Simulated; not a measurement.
# Se3, PBEsol: a self-consistent calculation at fixed positions

Program: an electronic-structure code (development build), plane waves with its own PAW datasets. The cell is strained, with displaced atoms. It was generated, and needn't be a real material.

## Input

Lengths are in Å, energies in eV and positions fractional. Keys for the starting density, mixing and convergence are left out.

```yaml
crystal:
  lattice:
    - [2.087936, 3.61081, -0.000259]
    - [-2.087915, 3.610797, -0.002045]
    - [0.002059, -0.001533, 4.814055]
  atoms:
    - { symbol: Se, position: [0.979952, 0.252498, 0.689538] }
    - { symbol: Se, position: [0.771638, 0.042041, 0.987763] }
    - { symbol: Se, position: [0.197523, 0.797783, 0.335317] }
kpoints:
  mp_grid: { grid: [5, 5, 4], shift: [0.5, 0.5, 0.0] }
magnetization:
  spin_polarized: false
scf:
  occupations: { method: fermi_dirac }
  lower_state_search: "off"
hamiltonian:
  pseudopotentials: { kind: paw }
  xc: pbesol
basis:
  ecutwfc: 420
```

## Result

- Free energy: -16271.8008 eV per cell, -5423.9336 eV per atom (its zero depends on the PAW datasets)
- Energy extrapolated to zero smearing: -16271.7998 eV per cell
- Valence electrons: 48
- k-points at the start of the run: 51
- Spin: not polarised

Electrons near each atom are the smooth valence density's integral over a sphere (radii in Å: Se 1.40). The spheres may overlap, only waves up to 11 Å⁻¹ are summed, and the values aren't ionic charges.

| Atom | Electrons |
|---|---|
| Se 1 | 15.31 |
| Se 2 | 15.36 |
| Se 3 | 15.08 |

Long-wave Fourier components of the smooth valence density, as its integral over the cell times exp(-iG·r), in electrons:

| h k l | d, Å | Re | Im |
|---|---|---|---|
| 0 0 1 | 4.814 | 1.53 | 1.94 |
| 1 0 0 | 3.615 | 17.4 | 2.04 |
| 0 1 0 | 3.615 | 14.9 | -3.64 |
| 1 1 0 | 3.611 | 17.9 | -0.53 |
| 0 1 -1 | 2.892 | -10.0 | -1.97 |
| 1 0 1 | 2.891 | -14.9 | 22.0 |
| 1 0 -1 | 2.890 | 6.40 | 8.06 |
| 1 1 -1 | 2.889 | -11.0 | 21.1 |
| 0 1 1 | 2.889 | 27.4 | -6.07 |
| 1 1 1 | 2.888 | 7.52 | 5.70 |
| 0 0 2 | 2.407 | -2.00 | 3.19 |
| 1 -1 0 | 2.088 | -8.75 | 11.2 |
| 2 1 0 | 2.086 | -2.25 | -11.1 |
| 1 2 0 | 2.086 | -0.96 | 13.3 |

This state isn't known to be the ground state.
